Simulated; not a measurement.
# O4Ga2Rb2, a composed functional: a self-consistent calculation at fixed positions

Program: an electronic-structure code (development build), plane waves with its own PAW datasets. The cell is a known structure type with other elements put in, at an estimated volume. It was generated, and needn't be a real material.

## Input

Lengths are in Å, energies in eV and positions fractional. Keys for the starting density, mixing and convergence are left out.

```yaml
crystal:
  lattice:
    - [0.0, 4.033492, 4.033492]
    - [4.033492, 0.0, 4.033492]
    - [4.033492, 4.033492, 0.0]
  atoms:
    - { symbol: O, position: [0.125, 0.125, 0.125] }
    - { symbol: O, position: [0.625, 0.125, 0.125] }
    - { symbol: O, position: [0.125, 0.125, 0.625] }
    - { symbol: O, position: [0.125, 0.625, 0.125] }
    - { symbol: Ga, position: [0.0, 0.0, 0.0] }
    - { symbol: Ga, position: [0.25, 0.25, 0.25] }
    - { symbol: Rb, position: [0.5, 0.5, 0.5] }
    - { symbol: Rb, position: [0.75, 0.75, 0.75] }
kpoints:
  mp_grid: { grid: [2, 2, 2], shift: [0, 0, 0] }
magnetization:
  spin_polarized: false
scf:
  occupations: { method: fermi_dirac }
hamiltonian:
  pseudopotentials: { kind: paw }
  xc: { preset: r2scan0, exx: 0.173 }
basis:
  ecutwfc: 500
```

## Result

The hybrid ran on the mesh above. Its free energy and density were then corrected to a 4×4×4 mesh, by adding the change that an r2SCAN run showed between the two meshes.

- Free energy: -16412.4082 eV per cell, -2051.5510 eV per atom (its zero depends on the PAW datasets)
- Valence electrons: 68
- k-points at the start of the run: 3
- Spin: not polarised

Electrons near each atom are the smooth valence density's integral over a sphere (radii in Å: O 0.95, Ga 1.40, Rb 1.40). The spheres may overlap, only waves up to 11 Å⁻¹ are summed, and the values aren't ionic charges.

| Atom | Electrons |
|---|---|
| O 1 | 5.90 |
| O 2 | 5.90 |
| O 3 | 5.90 |
| O 4 | 5.90 |
| Ga 5 | 14.30 |
| Ga 6 | 14.30 |
| Rb 7 | 7.40 |
| Rb 8 | 7.40 |

Long-wave Fourier components of the smooth valence density, as its integral over the cell times exp(-iG·r), in electrons:

| h k l | d, Å | Re | Im |
|---|---|---|---|
| 0 0 1 | 4.657 | 12.4 | -12.4 |
| 0 1 0 | 4.657 | 12.4 | -12.4 |
| 1 0 0 | 4.657 | 12.4 | -12.4 |
| 1 1 1 | 4.657 | 12.4 | 12.4 |
| 0 1 -1 | 2.852 | 25.1 | 0.00 |
| 1 0 -1 | 2.852 | 25.1 | 0.00 |
| 1 1 2 | 2.852 | 25.1 | 0.00 |
| 1 -1 0 | 2.852 | 25.1 | 0.00 |
| 1 2 1 | 2.852 | 25.1 | 0.00 |
| 2 1 1 | 2.852 | 25.1 | 0.00 |
| 0 1 2 | 2.432 | -0.52 | -0.52 |
| 0 2 1 | 2.432 | -0.52 | -0.52 |
| 1 0 2 | 2.432 | -0.52 | -0.52 |
| 1 1 -1 | 2.432 | -0.52 | 0.52 |

This state isn't known to be the ground state.
